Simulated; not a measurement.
# Tl5CoYb, a composed functional: a self-consistent calculation at fixed positions

Program: an electronic-structure code (development build), plane waves with its own PAW datasets. The cell is a known structure type with other elements put in, then strained and with its atoms displaced. It was generated, and needn't be a real material.

## Input

Lengths are in Å, energies in eV and positions fractional. Keys for the starting density, mixing and convergence are left out.

```yaml
crystal:
  lattice:
    - [4.789863, 0.000172, -0.021478]
    - [0.000172, 4.932667, 0.014002]
    - [-0.034415, 0.022436, 7.874552]
  atoms:
    - { symbol: Tl, position: [0.482803, 0.522487, 0.997509] }
    - { symbol: Co, position: [0.983849, 0.010862, 0.502307] }
    - { symbol: Tl, position: [0.455277, 0.060215, 0.291105] }
    - { symbol: Tl, position: [0.012877, 0.485672, 0.304538] }
    - { symbol: Tl, position: [0.448039, 0.995301, 0.685269] }
    - { symbol: Tl, position: [0.01611, 0.511212, 0.702833] }
    - { symbol: Yb, position: [0.030937, 0.072388, 0.008611] }
kpoints:
  mp_grid: { grid: [4, 4, 3], shift: [0.0, 0.0, 0.5] }
magnetization:
  spin_polarized: false
scf:
  occupations: { method: fermi_dirac, width: 0.0468 }
  lower_state_search: "off"
hamiltonian:
  pseudopotentials: { kind: paw }
  xc: { exchange: { rpbe: 0.41, pbe: 0.59 }, correlation: lyp }
basis:
  ecutwfc: 420
```

## Result

- Free energy: -76092.8390 eV per cell, -10870.4056 eV per atom (its zero depends on the PAW datasets)
- Energy extrapolated to zero smearing: -76092.8090 eV per cell
- Valence electrons: 106
- k-points at the start of the run: 26
- Spin: not polarised

Electrons near each atom are the smooth valence density's integral over a sphere (radii in Å: Tl 1.40, Co 1.39, Yb 1.40). The spheres may overlap, only waves up to 11 Å⁻¹ are summed, and the values aren't ionic charges.

| Atom | Electrons |
|---|---|
| Tl 1 | 11.34 |
| Co 2 | 16.35 |
| Tl 3 | 11.37 |
| Tl 4 | 11.35 |
| Tl 5 | 11.34 |
| Tl 6 | 11.32 |
| Yb 7 | 22.06 |

Long-wave Fourier components of the smooth valence density, as its integral over the cell times exp(-iG·r), in electrons:

| h k l | d, Å | Re | Im |
|---|---|---|---|
| 0 0 1 | 7.874 | 2.85 | -1.19 |
| 0 1 0 | 4.933 | 22.8 | -12.2 |
| 1 0 0 | 4.790 | 25.7 | -11.1 |
| 0 1 1 | 4.191 | -11.8 | -6.20 |
| 0 1 -1 | 4.170 | -1.02 | -4.51 |
| 1 0 -1 | 4.108 | -4.93 | -3.56 |
| 1 0 1 | 4.076 | -4.49 | -4.16 |
| 0 0 2 | 3.937 | 13.9 | -3.58 |
| 1 1 0 | 3.436 | 4.38 | -11.3 |
| 1 -1 0 | 3.436 | 8.45 | 3.19 |
| 1 -1 -1 | 3.161 | 20.6 | 7.11 |
| 1 1 -1 | 3.152 | 15.6 | -10.7 |
| 1 1 1 | 3.147 | 18.0 | -10.1 |
| 1 -1 1 | 3.137 | 18.0 | 3.82 |

This state isn't known to be the ground state.
